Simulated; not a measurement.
# SbF2Cl, revPBE: a self-consistent calculation at fixed positions

Program: an electronic-structure code (development build), plane waves with its own PAW datasets. The system is an isolated atom, molecule or cluster in a periodic box.

## Input

Lengths are in Å, energies in eV and positions fractional. Keys for the starting density, mixing and convergence are left out.

```yaml
crystal:
  lattice:
    - [15.179022, 0.0, 0.0]
    - [0.0, 15.179022, 0.0]
    - [0.0, 0.0, 15.179022]
  atoms:
    - { symbol: Sb, position: [0.5, 0.5, 0.5] }
    - { symbol: F, position: [0.633531186, 0.5, 0.5] }
    - { symbol: F, position: [0.433234407, 0.615641399, 0.5] }
    - { symbol: Cl, position: [0.422870227, 0.366407314, 0.5] }
kpoints:
  mp_grid: { grid: [1, 1, 1], shift: [0.0, 0.0, 0.0] }
magnetization:
  spin_polarized: false
scf:
  occupations: { method: fermi_dirac }
  lower_state_search: "off"
hamiltonian:
  pseudopotentials: { kind: paw }
  xc: revpbe
basis:
  ecutwfc: 420
```

## Result

- Free energy: -9192.6132 eV per cell, -2298.1533 eV per atom (its zero depends on the PAW datasets)
- Energy extrapolated to zero smearing: -9192.6128 eV per cell
- Valence electrons: 36
- k-points at the start of the run: 1
- Spin: not polarised

Electrons near each atom are the smooth valence density's integral over a sphere (radii in Å: Sb 1.40, F 0.96, Cl 1.28). The spheres may overlap, only waves up to 11 Å⁻¹ are summed, and the values aren't ionic charges.

| Atom | Electrons |
|---|---|
| Sb 1 | 13.00 |
| F 2 | 6.65 |
| F 3 | 6.65 |
| Cl 4 | 6.21 |

Long-wave Fourier components of the smooth valence density, as its integral over the cell times exp(-iG·r), in electrons:

| h k l | d, Å | Re | Im |
|---|---|---|---|
| 0 0 1 | 15.179 | -35.3 | 0.00 |
| 0 1 0 | 15.179 | -31.1 | -0.39 |
| 1 0 0 | 15.179 | -31.4 | -0.82 |
| 0 1 1 | 10.733 | 30.6 | 0.30 |
| 0 1 -1 | 10.733 | 30.6 | 0.30 |
| 1 0 1 | 10.733 | 30.8 | 0.75 |
| 1 0 -1 | 10.733 | 30.8 | 0.75 |
| 1 1 0 | 10.733 | 26.8 | -0.89 |
| 1 -1 0 | 10.733 | 27.5 | -1.16 |
| 1 1 1 | 8.764 | -26.3 | 0.99 |
| 1 1 -1 | 8.764 | -26.3 | 0.99 |
| 1 -1 1 | 8.764 | -27.0 | 1.11 |
| 1 -1 -1 | 8.764 | -27.0 | 1.11 |
| 0 0 2 | 7.590 | 33.3 | 0.00 |

This state isn't known to be the ground state.
